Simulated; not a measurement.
# Cs2Co2Cl6, PBE: a self-consistent calculation at fixed positions

Program: an electronic-structure code (development build), plane waves with its own PAW datasets. The cell is strained, with displaced atoms. It was generated, and needn't be a real material.

## Input

Lengths are in Å, energies in eV and positions fractional. Keys for the starting density, mixing and convergence are left out.

```yaml
crystal:
  lattice:
    - [7.043637, -0.004077, -0.021263]
    - [-3.525349, 6.209526, 0.053492]
    - [-0.017808, 0.041448, 5.936317]
  atoms:
    - { symbol: Cs, position: [0.325502, 0.651649, 0.750426] }
    - { symbol: Cs, position: [0.690085, 0.36543, 0.264328] }
    - { symbol: Co, position: [0.014819, 0.011892, 0.004465] }
    - { symbol: Co, position: [0.014669, 0.990715, 0.497513] }
    - { symbol: Cl, position: [0.144994, 0.832708, 0.25921] }
    - { symbol: Cl, position: [0.287412, 0.139089, 0.751239] }
    - { symbol: Cl, position: [0.186546, 0.319583, 0.22577] }
    - { symbol: Cl, position: [0.825329, 0.15083, 0.741074] }
    - { symbol: Cl, position: [0.689239, 0.839011, 0.266814] }
    - { symbol: Cl, position: [0.837618, 0.706297, 0.762211] }
kpoints:
  mp_grid: { grid: [3, 3, 3], shift: [0.5, 0.0, 0.0] }
magnetization:
  spin_polarized: false
scf:
  occupations: { method: fermi_dirac, width: 0.0177 }
  lower_state_search: "off"
hamiltonian:
  pseudopotentials: { kind: paw }
  xc: pbe
basis:
  ecutwfc: 420
```

## Result

- Free energy: -28080.9467 eV per cell, -2808.0947 eV per atom (its zero depends on the PAW datasets)
- Energy extrapolated to zero smearing: -28080.9354 eV per cell
- Valence electrons: 94
- k-points at the start of the run: 14
- Spin: not polarised

Electrons near each atom are the smooth valence density's integral over a sphere (radii in Å: Cs 1.40, Co 1.39, Cl 1.28). The spheres may overlap, only waves up to 11 Å⁻¹ are summed, and the values aren't ionic charges.

| Atom | Electrons |
|---|---|
| Cs 1 | 6.71 |
| Cs 2 | 6.70 |
| Co 3 | 16.51 |
| Co 4 | 16.53 |
| Cl 5 | 6.26 |
| Cl 6 | 6.29 |
| Cl 7 | 6.22 |
| Cl 8 | 6.19 |
| Cl 9 | 6.21 |
| Cl 10 | 6.25 |

Long-wave Fourier components of the smooth valence density, as its integral over the cell times exp(-iG·r), in electrons:

| h k l | d, Å | Re | Im |
|---|---|---|---|
| 0 1 0 | 6.207 | 32.2 | 1.35 |
| 1 -1 0 | 6.129 | 35.0 | -2.71 |
| 1 0 0 | 6.123 | 33.7 | -2.62 |
| 0 0 1 | 5.936 | -0.48 | -0.57 |
| 0 1 1 | 4.320 | -1.47 | -0.85 |
| 1 -1 -1 | 4.290 | 3.81 | 3.14 |
| 1 0 1 | 4.266 | 1.83 | -1.82 |
| 0 1 -1 | 4.261 | -0.04 | -3.92 |
| 1 0 -1 | 4.258 | -0.76 | -0.93 |
| 1 -1 1 | 4.238 | -1.59 | 1.16 |
| 1 -2 0 | 3.570 | 26.5 | -2.77 |
| 1 1 0 | 3.566 | 26.4 | -2.12 |
| 2 -1 0 | 3.522 | 26.0 | -7.49 |
| 0 2 0 | 3.103 | 13.0 | 0.07 |

This state isn't known to be the ground state.
